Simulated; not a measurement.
# PtTl2Cl5P, r2SCAN: a self-consistent calculation at fixed positions

Program: an electronic-structure code (development build), plane waves with its own PAW datasets. The cell is a crystal's, with a point defect. It was generated, and needn't be a real material.

## Input

Lengths are in Å, energies in eV and positions fractional. Keys for the starting density, mixing and convergence are left out.

```yaml
crystal:
  lattice:
    - [0.059031, 4.813426, 4.779537]
    - [4.883062, 0.020945, 4.817623]
    - [4.819583, 4.788033, 0.084424]
  atoms:
    - { symbol: Pt, position: [0.99472, 0.977084, 0.992377] }
    - { symbol: Tl, position: [0.256034, 0.238789, 0.250537] }
    - { symbol: Tl, position: [0.7636, 0.736801, 0.732936] }
    - { symbol: Cl, position: [0.77613, 0.223204, 0.247152] }
    - { symbol: P, position: [0.257088, 0.736152, 0.246662] }
    - { symbol: Cl, position: [0.236574, 0.789182, 0.733311] }
    - { symbol: Cl, position: [0.756101, 0.243787, 0.763896] }
    - { symbol: Cl, position: [0.222985, 0.248424, 0.753982] }
    - { symbol: Cl, position: [0.774414, 0.734503, 0.237335] }
kpoints:
  mp_grid: { grid: [3, 3, 4], shift: [0.5, 0.0, 0.0] }
magnetization:
  spin_polarized: false
scf:
  occupations: { method: gaussian, width: 0.0462 }
  lower_state_search: "off"
hamiltonian:
  pseudopotentials: { kind: paw }
  xc: r2scan
total_charge: 1
basis:
  ecutwfc: 500
```

## Result

- Free energy: -41640.9911 eV per cell, -4626.7768 eV per atom (its zero depends on the PAW datasets)
- Energy extrapolated to zero smearing: -41640.9888 eV per cell
- Valence electrons: 83
- k-points at the start of the run: 19
- Spin: not polarised

Electrons near each atom are the smooth valence density's integral over a sphere (radii in Å: Pt 1.40, Tl 1.40, Cl 1.28, P 1.39). The spheres may overlap, only waves up to 11 Å⁻¹ are summed, and the values aren't ionic charges.

| Atom | Electrons |
|---|---|
| Pt 1 | 17.34 |
| Tl 2 | 11.04 |
| Tl 3 | 11.04 |
| Cl 4 | 6.15 |
| P 5 | 3.80 |
| Cl 6 | 6.33 |
| Cl 7 | 6.27 |
| Cl 8 | 6.17 |
| Cl 9 | 6.29 |

Long-wave Fourier components of the smooth valence density, as its integral over the cell times exp(-iG·r), in electrons:

| h k l | d, Å | Re | Im |
|---|---|---|---|
| 1 1 1 | 5.593 | 17.5 | 5.69 |
| 0 1 0 | 5.561 | 16.7 | -0.26 |
| 1 0 0 | 5.502 | 18.9 | 2.68 |
| 0 0 1 | 5.463 | 14.6 | 2.88 |
| 0 1 1 | 4.821 | 3.26 | 0.96 |
| 1 0 1 | 4.790 | 7.50 | 2.61 |
| 1 1 0 | 4.755 | 3.05 | 0.92 |
| 1 2 1 | 3.429 | 16.7 | 5.95 |
| 1 -1 0 | 3.400 | 21.2 | -3.30 |
| 1 1 2 | 3.396 | 20.6 | 6.10 |
| 2 1 1 | 3.391 | 21.0 | 2.29 |
| 0 1 -1 | 3.358 | 20.6 | -0.03 |
| 1 0 -1 | 3.343 | 17.1 | -0.87 |
| 1 2 2 | 2.924 | 7.45 | 5.75 |

This state isn't known to be the ground state.
